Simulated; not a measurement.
# Al3Cd2Sb4, r2SCAN: a self-consistent calculation at fixed positions

Program: an electronic-structure code (development build), plane waves with its own PAW datasets. The cell is a slab in vacuum. It was generated, and needn't be a real material.

## Input

Lengths are in Å, energies in eV and positions fractional. Keys for the starting density, mixing and convergence are left out.

```yaml
crystal:
  lattice:
    - [4.388802, 0.0, 0.0]
    - [-2.25677, 8.499546, 0.0]
    - [0.0, 0.0, 23.15445292]
  atoms:
    - { symbol: Al, position: [0.202127, 0.527962, 0.58521032] }
    - { symbol: Al, position: [0.049045, 0.055084, 0.63289999] }
    - { symbol: Al, position: [0.054666, 0.149177, 0.46454674] }
    - { symbol: Cd, position: [0.398577, 0.755331, 0.44115338] }
    - { symbol: Cd, position: [0.679837, 0.454721, 0.47239301] }
    - { symbol: Sb, position: [0.242994, 0.46541, 0.38973097] }
    - { symbol: Sb, position: [0.936816, 0.779737, 0.51868699] }
    - { symbol: Sb, position: [0.562237, 0.034082, 0.36710002] }
    - { symbol: Sb, position: [0.629584, 0.244966, 0.54164072] }
kpoints:
  mp_grid: { grid: [4, 2, 1], shift: [0.0, 0.0, 0.0] }
magnetization:
  spin_polarized: false
scf:
  occupations: { method: fermi_dirac }
  lower_state_search: "off"
hamiltonian:
  pseudopotentials: { kind: paw }
  xc: r2scan
efield:
  axis: 3
  dipole_correction: true
basis:
  ecutwfc: 500
```

## Result

- Free energy: -44147.3272 eV per cell, -4905.2586 eV per atom (its zero depends on the PAW datasets)
- Energy extrapolated to zero smearing: -44147.2069 eV per cell
- Valence electrons: 109
- k-points at the start of the run: 6
- Spin: not polarised

Electrons near each atom are the smooth valence density's integral over a sphere (radii in Å: Al 1.40, Cd 1.40, Sb 1.40). The spheres may overlap, only waves up to 11 Å⁻¹ are summed, and the values aren't ionic charges.

| Atom | Electrons |
|---|---|
| Al 1 | 1.54 |
| Al 2 | 1.48 |
| Al 3 | 1.62 |
| Cd 4 | 18.78 |
| Cd 5 | 18.94 |
| Sb 6 | 13.04 |
| Sb 7 | 13.06 |
| Sb 8 | 12.86 |
| Sb 9 | 13.20 |

Long-wave Fourier components of the smooth valence density, as its integral over the cell times exp(-iG·r), in electrons:

| h k l | d, Å | Re | Im |
|---|---|---|---|
| 0 0 1 | 23.154 | -95.8 | -22.5 |
| 0 0 2 | 11.577 | 63.6 | 33.7 |
| 0 1 0 | 8.499 | -13.2 | 5.07 |
| 0 1 1 | 7.979 | 18.4 | -4.12 |
| 0 1 -1 | 7.979 | 10.9 | -8.25 |
| 0 0 3 | 7.718 | -29.3 | -29.3 |
| 0 1 2 | 6.851 | -25.1 | 2.56 |
| 0 1 -2 | 6.851 | -8.76 | 14.2 |
| 0 0 4 | 5.789 | 7.09 | 14.4 |
| 0 1 3 | 5.714 | 29.3 | 1.86 |
| 0 1 -3 | 5.714 | 3.08 | -20.1 |
| 0 1 4 | 4.784 | -27.7 | -8.53 |
| 0 1 -4 | 4.784 | 6.31 | 22.2 |
| 0 0 5 | 4.631 | -0.53 | 1.02 |

This state isn't known to be the ground state.
